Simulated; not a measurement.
# Nd2Ge6Cr2, r2SCAN: a self-consistent calculation at fixed positions

Program: an electronic-structure code (development build), plane waves with its own PAW datasets. The cell is a slab in vacuum. It was generated, and needn't be a real material.

## Input

Lengths are in Å, energies in eV and positions fractional. Keys for the starting density, mixing and convergence are left out.

```yaml
crystal:
  lattice:
    - [6.236743, 0.0, 0.0]
    - [3.127757, -5.369769, 0.0]
    - [0.0, 0.0, 16.271317]
  atoms:
    - { symbol: Nd, position: [0.392717, 0.31696, 0.238713] }
    - { symbol: Nd, position: [0.654825, 0.685016, 0.053246] }
    - { symbol: Ge, position: [0.198719, 0.587402, 0.058407] }
    - { symbol: Ge, position: [0.758381, 0.86886, 0.208708] }
    - { symbol: Ge, position: [0.617858, 0.248041, 0.036268] }
    - { symbol: Ge, position: [0.860172, 0.345855, 0.218319] }
    - { symbol: Ge, position: [0.177483, 0.243716, 0.054329] }
    - { symbol: Ge, position: [0.396159, 0.788414, 0.226549] }
    - { symbol: Cr, position: [0.977951, 0.040299, 0.317206] }
    - { symbol: Cr, position: [0.081088, 0.951732, 0.13598] }
kpoints:
  mp_grid: { grid: [4, 4, 1], shift: [0.5, 0.5, 0.0] }
magnetization:
  spin_polarized: false
scf:
  occupations: { method: fermi_dirac }
  lower_state_search: standard
hamiltonian:
  pseudopotentials: { kind: paw }
  xc: r2scan
basis:
  ecutwfc: 500
```

## Result

- Free energy: -47262.1835 eV per cell, -4726.2183 eV per atom (its zero depends on the PAW datasets)
- Energy extrapolated to zero smearing: -47261.7070 eV per cell
- Valence electrons: 140
- k-points at the start of the run: 8
- Spin: not polarised

Electrons near each atom are the smooth valence density's integral over a sphere (radii in Å: Nd 1.40, Ge 1.40, Cr 1.40). The spheres may overlap, only waves up to 11 Å⁻¹ are summed, and the values aren't ionic charges.

| Atom | Electrons |
|---|---|
| Nd 1 | 11.59 |
| Nd 2 | 11.56 |
| Ge 3 | 13.29 |
| Ge 4 | 13.06 |
| Ge 5 | 12.86 |
| Ge 6 | 13.05 |
| Ge 7 | 13.11 |
| Ge 8 | 13.16 |
| Cr 9 | 13.03 |
| Cr 10 | 13.54 |

Long-wave Fourier components of the smooth valence density, as its integral over the cell times exp(-iG·r), in electrons:

| h k l | d, Å | Re | Im |
|---|---|---|---|
| 0 0 1 | 16.271 | 64.8 | -94.1 |
| 0 0 2 | 8.136 | -17.6 | -51.2 |
| 0 0 3 | 5.424 | 5.50 | -0.59 |
| 1 1 0 | 5.397 | 15.5 | -1.54 |
| 1 0 0 | 5.389 | 7.22 | -2.20 |
| 0 1 0 | 5.370 | 9.32 | -6.69 |
| 1 1 1 | 5.123 | -8.55 | -10.2 |
| 1 1 -1 | 5.123 | 2.98 | 18.6 |
| 1 0 1 | 5.116 | -2.45 | -14.7 |
| 1 0 -1 | 5.116 | -4.95 | 2.21 |
| 0 1 1 | 5.099 | -9.32 | -17.8 |
| 0 1 -1 | 5.099 | -8.79 | 10.7 |
| 1 1 2 | 4.498 | -10.6 | 14.5 |
| 1 1 -2 | 4.498 | -9.80 | 7.46 |

This state isn't known to be the ground state.
